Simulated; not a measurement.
# Ge2Zn2Na4, PBE: a self-consistent calculation at fixed positions

Program: an electronic-structure code (development build), plane waves with its own PAW datasets. The cell is strained, with displaced atoms. It was generated, and needn't be a real material.

## Input

Lengths are in Å, energies in eV and positions fractional. Keys for the starting density, mixing and convergence are left out.

```yaml
crystal:
  lattice:
    - [4.450575, 3.650713, 0.059068]
    - [4.404742, -3.593931, 0.00238]
    - [-0.036768, -0.042022, -5.313662]
  atoms:
    - { symbol: Ge, position: [0.761327, 0.244713, 0.774297] }
    - { symbol: Ge, position: [0.230843, 0.778811, 0.253084] }
    - { symbol: Zn, position: [0.484202, 0.499302, 0.028587] }
    - { symbol: Zn, position: [0.513125, 0.508759, 0.477915] }
    - { symbol: Na, position: [0.289125, 0.044486, 0.758823] }
    - { symbol: Na, position: [0.686888, 0.967891, 0.259744] }
    - { symbol: Na, position: [0.026831, 0.280766, 0.25269] }
    - { symbol: Na, position: [0.98703, 0.690051, 0.757238] }
kpoints:
  mp_grid: { grid: [3, 3, 4], shift: [0.0, 0.0, 0.0] }
magnetization:
  spin_polarized: false
scf:
  occupations: { method: fermi_dirac }
  lower_state_search: "off"
hamiltonian:
  pseudopotentials: { kind: paw }
  xc: pbe
basis:
  ecutwfc: 420
```

## Result

- Free energy: -21174.3696 eV per cell, -2646.7962 eV per atom (its zero depends on the PAW datasets)
- Energy extrapolated to zero smearing: -21174.3471 eV per cell
- Valence electrons: 88
- k-points at the start of the run: 19
- Spin: not polarised

Electrons near each atom are the smooth valence density's integral over a sphere (radii in Å: Ge 1.40, Zn 1.40, Na 1.40). The spheres may overlap, only waves up to 11 Å⁻¹ are summed, and the values aren't ionic charges.

| Atom | Electrons |
|---|---|
| Ge 1 | 12.99 |
| Ge 2 | 13.08 |
| Zn 3 | 11.46 |
| Zn 4 | 11.42 |
| Na 5 | 8.32 |
| Na 6 | 8.33 |
| Na 7 | 8.32 |
| Na 8 | 8.31 |

Long-wave Fourier components of the smooth valence density, as its integral over the cell times exp(-iG·r), in electrons:

| h k l | d, Å | Re | Im |
|---|---|---|---|
| 1 0 0 | 5.641 | -8.02 | -1.19 |
| 0 1 0 | 5.572 | -7.56 | -0.67 |
| 0 0 1 | 5.313 | 1.76 | -3.46 |
| 1 1 0 | 4.427 | 29.1 | -2.07 |
| 1 0 -1 | 3.909 | 10.6 | -4.16 |
| 0 1 1 | 3.852 | 11.4 | -2.24 |
| 0 1 -1 | 3.839 | -11.5 | -2.21 |
| 1 0 1 | 3.828 | -9.53 | 2.99 |
| 1 -1 0 | 3.622 | -6.03 | -1.29 |
| 1 1 -1 | 3.424 | 2.55 | 4.93 |
| 1 1 1 | 3.378 | 0.06 | -1.35 |
| 1 -1 -1 | 3.014 | -23.8 | 3.25 |
| 1 -1 1 | 2.971 | 21.0 | -3.11 |
| 2 0 0 | 2.821 | 0.00 | -3.28 |

This state isn't known to be the ground state.
